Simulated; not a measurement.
# Si4Ni4Ho4, r2SCAN: a self-consistent calculation at fixed positions

Program: an electronic-structure code (development build), plane waves with its own PAW datasets. The cell is a known structure type with other elements put in, at an estimated volume. It was generated, and needn't be a real material.

## Input

Lengths are in Å, energies in eV and positions fractional. Keys for the starting density, mixing and convergence are left out.

```yaml
crystal:
  lattice:
    - [6.663615, 0.0, 0.0]
    - [0.0, 4.107507, 0.0]
    - [0.0, 0.0, 7.332831]
  atoms:
    - { symbol: Si, position: [0.7038, 0.25, 0.3897] }
    - { symbol: Si, position: [0.7962, 0.75, 0.8897] }
    - { symbol: Si, position: [0.2038, 0.25, 0.1103] }
    - { symbol: Si, position: [0.2962, 0.75, 0.6103] }
    - { symbol: Ni, position: [0.343, 0.25, 0.43484] }
    - { symbol: Ni, position: [0.157, 0.75, 0.93484] }
    - { symbol: Ni, position: [0.843, 0.25, 0.06516] }
    - { symbol: Ni, position: [0.657, 0.75, 0.56516] }
    - { symbol: Ho, position: [0.9937, 0.25, 0.6863] }
    - { symbol: Ho, position: [0.5063, 0.75, 0.1863] }
    - { symbol: Ho, position: [0.4937, 0.25, 0.8137] }
    - { symbol: Ho, position: [0.0063, 0.75, 0.3137] }
kpoints:
  mp_grid: { grid: [3, 5, 3], shift: [0.0, 0.5, 0.5] }
magnetization:
  spin_polarized: false
scf:
  occupations: { method: cold, width: 0.012 }
hamiltonian:
  pseudopotentials: { kind: paw }
  xc: r2scan
basis:
  ecutwfc: 500
```

## Result

- Free energy: -71256.7549 eV per cell, -5938.0629 eV per atom (its zero depends on the PAW datasets)
- Energy extrapolated to zero smearing: -71256.7549 eV per cell
- Valence electrons: 172
- k-points at the start of the run: 12
- Spin: not polarised

Electrons near each atom are the smooth valence density's integral over a sphere (radii in Å: Si 1.40, Ni 1.38, Ho 1.40). The spheres may overlap, only waves up to 11 Å⁻¹ are summed, and the values aren't ionic charges.

| Atom | Electrons |
|---|---|
| Si 1 | 3.56 |
| Si 2 | 3.56 |
| Si 3 | 3.56 |
| Si 4 | 3.56 |
| Ni 5 | 17.82 |
| Ni 6 | 17.82 |
| Ni 7 | 17.82 |
| Ni 8 | 17.82 |
| Ho 9 | 19.02 |
| Ho 10 | 19.02 |
| Ho 11 | 19.02 |
| Ho 12 | 19.02 |

Long-wave Fourier components of the smooth valence density, as its integral over the cell times exp(-iG·r), in electrons:

| h k l | d, Å | Re | Im |
|---|---|---|---|
| 1 0 1 | 4.931 | 7.81 | 0.00 |
| 1 0 -1 | 4.931 | 7.81 | 0.00 |
| 0 0 2 | 3.666 | -0.77 | 0.00 |
| 0 1 1 | 3.584 | 27.8 | 0.00 |
| 0 1 -1 | 3.584 | -27.8 | 0.00 |
| 2 0 0 | 3.332 | 30.4 | 0.00 |
| 1 0 2 | 3.212 | 30.9 | 0.00 |
| 1 0 -2 | 3.212 | -30.9 | 0.00 |
| 1 1 1 | 3.156 | 38.3 | 0.00 |
| 1 1 -1 | 3.156 | 38.3 | 0.00 |
| 1 -1 1 | 3.156 | -38.3 | 0.00 |
| 1 -1 -1 | 3.156 | -38.3 | 0.00 |
| 2 0 1 | 3.033 | 14.5 | 0.00 |
| 2 0 -1 | 3.033 | -14.5 | 0.00 |

This state isn't known to be the ground state.
